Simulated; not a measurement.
# RbMn3N, a composed functional: a self-consistent calculation at fixed positions

Program: an electronic-structure code (development build), plane waves with its own PAW datasets. The cell is a known structure type with other elements put in, at an estimated volume. It was generated, and needn't be a real material.

## Input

Lengths are in Å, energies in eV and positions fractional. Keys for the starting density, mixing and convergence are left out.

```yaml
crystal:
  lattice:
    - [4.50034808, 0.0, 0.0]
    - [0.0, 4.50034808, 0.0]
    - [0.0, 0.0, 4.50034808]
  atoms:
    - { symbol: Rb, position: [0.0, 0.0, 0.0] }
    - { symbol: Mn, position: [0.0, 0.5, 0.5], spin: 4.5 }
    - { symbol: Mn, position: [0.5, 0.0, 0.5], spin: -4.5 }
    - { symbol: Mn, position: [0.5, 0.5, 0.0], spin: 4.5 }
    - { symbol: "N", position: [0.5, 0.5, 0.5] }
kpoints:
  mp_grid: { grid: [4, 4, 4], shift: [0, 0, 0] }
magnetization:
  spin_polarized: true
scf:
  occupations: { method: gaussian, width: 0.0167 }
hamiltonian:
  pseudopotentials: { kind: paw }
  xc:
    exchange: hjs_pbesol
    correlation: pbesol
    exx: { coeff: 0.323, omega: 0.285 }
basis:
  ecutwfc: 420
```

## Result

- Free energy: -15252.6077 eV per cell, -3050.5215 eV per atom (its zero depends on the PAW datasets)
- Energy extrapolated to zero smearing: -15252.6076 eV per cell
- Valence electrons: 59
- k-points at the start of the run: 18
- Spin: collinear
- Total spin moment of the cell: about 4.4 μB

Electrons near each atom are the smooth valence density's integral over a sphere (radii in Å: Rb 1.40, Mn 1.40, N 1.02). The spheres may overlap, only waves up to 11 Å⁻¹ are summed, and the values aren't ionic charges. The spin moments are the program's own, from other spheres that don't overlap.

| Atom | Electrons | Spin moment, μB |
|---|---|---|
| Rb 1 | 7.65 | -0.01 |
| Mn 2 | 13.97 | 4.07 |
| Mn 3 | 14.00 | -4.03 |
| Mn 4 | 13.97 | 4.07 |
| N 5 | 4.73 | -0.07 |

Long-wave Fourier components of the smooth valence density, as its integral over the cell times exp(-iG·r), in electrons:

| h k l | d, Å | Re | Im |
|---|---|---|---|
| 0 0 1 | 4.500 | -10.5 | 0.00 |
| 0 1 0 | 4.500 | -10.5 | 0.00 |
| 1 0 0 | 4.500 | -10.5 | 0.00 |
| 0 1 1 | 3.182 | -2.69 | 0.00 |
| 0 1 -1 | 3.182 | -2.69 | 0.00 |
| 1 0 1 | 3.182 | -2.63 | 0.00 |
| 1 0 -1 | 3.182 | -2.63 | 0.00 |
| 1 1 0 | 3.182 | -2.69 | 0.00 |
| 1 -1 0 | 3.182 | -2.69 | 0.00 |
| 1 1 1 | 2.598 | 28.5 | 0.00 |
| 1 1 -1 | 2.598 | 28.5 | 0.00 |
| 1 -1 1 | 2.598 | 28.5 | 0.00 |
| 1 -1 -1 | 2.598 | 28.5 | 0.00 |
| 0 0 2 | 2.250 | 30.3 | 0.00 |

This state isn't known to be the ground state.
